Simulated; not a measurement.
# S4Sn4, PBE: a self-consistent calculation at fixed positions

Program: an electronic-structure code (development build), plane waves with its own PAW datasets. The cell matches entry 8104281 of the Crystallography Open Database, at 1.027 times its volume per atom.

## Input

Lengths are in Å, energies in eV and positions fractional. Keys for the starting density, mixing and convergence are left out.

```yaml
crystal:
  lattice:
    - [11.300288, 0.0, 0.0]
    - [0.0, 4.022701, 0.0]
    - [0.0, 0.0, 4.372808]
  atoms:
    - { symbol: S, position: [0.8508, 0.25, 0.4793] }
    - { symbol: S, position: [0.6492, 0.75, 0.9793] }
    - { symbol: S, position: [0.3508, 0.25, 0.0207] }
    - { symbol: S, position: [0.1492, 0.75, 0.5207] }
    - { symbol: Sn, position: [0.1194, 0.25, 0.1198] }
    - { symbol: Sn, position: [0.3806, 0.75, 0.6198] }
    - { symbol: Sn, position: [0.6194, 0.25, 0.3802] }
    - { symbol: Sn, position: [0.8806, 0.75, 0.8802] }
kpoints:
  mp_grid: { grid: [2, 5, 4], shift: [0.0, 0.5, 0.5] }
magnetization:
  spin_polarized: false
scf:
  occupations: { method: fermi_dirac }
  lower_state_search: "off"
hamiltonian:
  pseudopotentials: { kind: paw }
  xc: pbe
basis:
  ecutwfc: 420
```

## Result

- Free energy: -27708.6953 eV per cell, -3463.5869 eV per atom (its zero depends on the PAW datasets)
- Energy extrapolated to zero smearing: -27708.6949 eV per cell
- Valence electrons: 80
- k-points at the start of the run: 12
- Spin: not polarised

Electrons near each atom are the smooth valence density's integral over a sphere (radii in Å: S 1.32, Sn 1.40). The spheres may overlap, only waves up to 11 Å⁻¹ are summed, and the values aren't ionic charges.

| Atom | Electrons |
|---|---|
| S 1 | 5.28 |
| S 2 | 5.28 |
| S 3 | 5.28 |
| S 4 | 5.28 |
| Sn 5 | 12.07 |
| Sn 6 | 12.07 |
| Sn 7 | 12.07 |
| Sn 8 | 12.07 |

Long-wave Fourier components of the smooth valence density, as its integral over the cell times exp(-iG·r), in electrons:

| h k l | d, Å | Re | Im |
|---|---|---|---|
| 2 0 0 | 5.650 | -2.36 | 0.00 |
| 1 0 1 | 4.078 | 12.4 | 0.00 |
| 1 0 -1 | 4.078 | 12.4 | 0.00 |
| 2 0 1 | 3.458 | -22.9 | 0.00 |
| 2 0 -1 | 3.458 | 22.9 | 0.00 |
| 2 1 0 | 3.277 | -23.1 | 0.00 |
| 2 -1 0 | 3.277 | 23.1 | 0.00 |
| 0 1 1 | 2.961 | -23.1 | 0.00 |
| 0 1 -1 | 2.961 | 23.1 | 0.00 |
| 1 1 1 | 2.864 | -23.4 | 0.00 |
| 1 1 -1 | 2.864 | -23.4 | 0.00 |
| 1 -1 1 | 2.864 | 23.4 | 0.00 |
| 1 -1 -1 | 2.864 | 23.4 | 0.00 |
| 3 0 1 | 2.854 | -5.02 | 0.00 |

This state isn't known to be the ground state.
